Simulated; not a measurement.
# Pd2Tl4, PBE: a self-consistent calculation at fixed positions

Program: an electronic-structure code (development build), plane waves with its own PAW datasets. The cell is a known structure type with other elements put in, at an estimated volume. It was generated, and needn't be a real material.

## Input

Lengths are in Å, energies in eV and positions fractional. Keys for the starting density, mixing and convergence are left out.

```yaml
crystal:
  lattice:
    - [0.0, 0.0, 5.538514]
    - [3.590144, -3.590144, 2.769257]
    - [3.590144, 3.590144, -2.769257]
  atoms:
    - { symbol: Pd, position: [0.25, 0.0, 0.0] }
    - { symbol: Pd, position: [0.75, 0.0, 0.0] }
    - { symbol: Tl, position: [0.66, 0.5, 0.82] }
    - { symbol: Tl, position: [0.16, 0.18, 0.5] }
    - { symbol: Tl, position: [0.34, 0.5, 0.18] }
    - { symbol: Tl, position: [0.84, 0.82, 0.5] }
kpoints:
  mp_grid: { grid: [4, 4, 4], shift: [0.0, 0.0, 0.0] }
magnetization:
  spin_polarized: false
scf:
  occupations: { method: cold, width: 0.0925 }
  lower_state_search: "off"
hamiltonian:
  pseudopotentials: { kind: paw }
  xc: pbe
basis:
  ecutwfc: 420
```

## Result

- Free energy: -59722.8240 eV per cell, -9953.8040 eV per atom (its zero depends on the PAW datasets)
- Energy extrapolated to zero smearing: -59722.8211 eV per cell
- Valence electrons: 88
- k-points at the start of the run: 13
- Spin: not polarised

Electrons near each atom are the smooth valence density's integral over a sphere (radii in Å: Pd 1.40, Tl 1.40). The spheres may overlap, only waves up to 11 Å⁻¹ are summed, and the values aren't ionic charges.

| Atom | Electrons |
|---|---|
| Pd 1 | 17.19 |
| Pd 2 | 17.19 |
| Tl 3 | 11.24 |
| Tl 4 | 11.24 |
| Tl 5 | 11.24 |
| Tl 6 | 11.24 |

Long-wave Fourier components of the smooth valence density, as its integral over the cell times exp(-iG·r), in electrons:

| h k l | d, Å | Re | Im |
|---|---|---|---|
| 0 0 1 | 5.077 | 19.1 | 0.00 |
| 0 1 0 | 5.077 | 19.1 | 0.00 |
| 0 1 1 | 3.590 | 12.5 | 0.00 |
| 0 1 -1 | 3.590 | 12.5 | 0.00 |
| 1 0 1 | 2.778 | -19.3 | 0.00 |
| 1 0 -2 | 2.778 | 19.3 | 0.00 |
| 1 1 1 | 2.778 | 19.3 | 0.00 |
| 1 1 -2 | 2.778 | -19.3 | 0.00 |
| 1 2 0 | 2.778 | -19.3 | 0.00 |
| 1 2 -1 | 2.778 | 19.3 | 0.00 |
| 1 -1 0 | 2.778 | 19.3 | 0.00 |
| 1 -1 -1 | 2.778 | -19.3 | 0.00 |
| 2 1 -1 | 2.769 | 3.35 | 0.00 |
| 0 0 2 | 2.539 | 23.9 | 0.00 |

This state isn't known to be the ground state.
